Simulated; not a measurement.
# VAlF5, r2SCAN: a self-consistent calculation at fixed positions

Program: an electronic-structure code (development build), plane waves with its own PAW datasets. The cell is a known structure type with other elements put in, at an estimated volume. It was generated, and needn't be a real material.

## Input

Lengths are in Å, energies in eV and positions fractional. Keys for the starting density, mixing and convergence are left out.

```yaml
crystal:
  lattice:
    - [0.0, 0.0, 3.542329]
    - [3.698714, -3.088361, 1.771165]
    - [3.698714, 3.088361, -1.771165]
  atoms:
    - { symbol: V, position: [0.0, 0.0, 0.0] }
    - { symbol: Al, position: [0.0, 0.5, 0.5] }
    - { symbol: F, position: [0.0, 0.742, 0.742] }
    - { symbol: F, position: [0.0, 0.258, 0.258] }
    - { symbol: F, position: [0.5, 0.5, 0.5] }
    - { symbol: F, position: [0.709, 0.791, 0.209] }
    - { symbol: F, position: [0.291, 0.209, 0.791] }
kpoints:
  mp_grid: { grid: [6, 4, 4], shift: [0.0, 0.0, 0.0] }
magnetization:
  spin_polarized: false
scf:
  occupations: { method: fermi_dirac }
  lower_state_search: "off"
hamiltonian:
  pseudopotentials: { kind: paw }
  xc: r2scan
basis:
  ecutwfc: 500
```

## Result

- Free energy: -7513.4693 eV per cell, -1073.3528 eV per atom (its zero depends on the PAW datasets)
- Energy extrapolated to zero smearing: -7513.3601 eV per cell
- Valence electrons: 51
- k-points at the start of the run: 34
- Spin: not polarised

Electrons near each atom are the smooth valence density's integral over a sphere (radii in Å: V 1.40, Al 1.40, F 0.96). The spheres may overlap, only waves up to 11 Å⁻¹ are summed, and the values aren't ionic charges.

| Atom | Electrons |
|---|---|
| V 1 | 12.34 |
| Al 2 | 4.97 |
| F 3 | 6.84 |
| F 4 | 6.84 |
| F 5 | 6.88 |
| F 6 | 6.81 |
| F 7 | 6.81 |

Long-wave Fourier components of the smooth valence density, as its integral over the cell times exp(-iG·r), in electrons:

| h k l | d, Å | Re | Im |
|---|---|---|---|
| 0 0 1 | 4.741 | 5.37 | 0.00 |
| 0 1 0 | 4.741 | 5.37 | 0.00 |
| 0 1 1 | 3.699 | 16.2 | 0.00 |
| 1 0 -1 | 3.195 | 1.99 | 0.00 |
| 1 1 0 | 3.195 | 1.99 | 0.00 |
| 0 1 -1 | 3.088 | 15.9 | 0.00 |
| 1 0 0 | 3.073 | 11.6 | 0.00 |
| 1 1 -1 | 3.073 | 11.6 | 0.00 |
| 0 0 2 | 2.371 | -5.92 | 0.00 |
| 0 2 0 | 2.371 | -5.92 | 0.00 |
| 1 1 1 | 2.364 | -9.44 | 0.00 |
| 1 0 -2 | 2.364 | -9.44 | 0.00 |
| 1 2 0 | 2.364 | -9.44 | 0.00 |
| 1 -1 -1 | 2.364 | -9.44 | 0.00 |

This state isn't known to be the ground state.
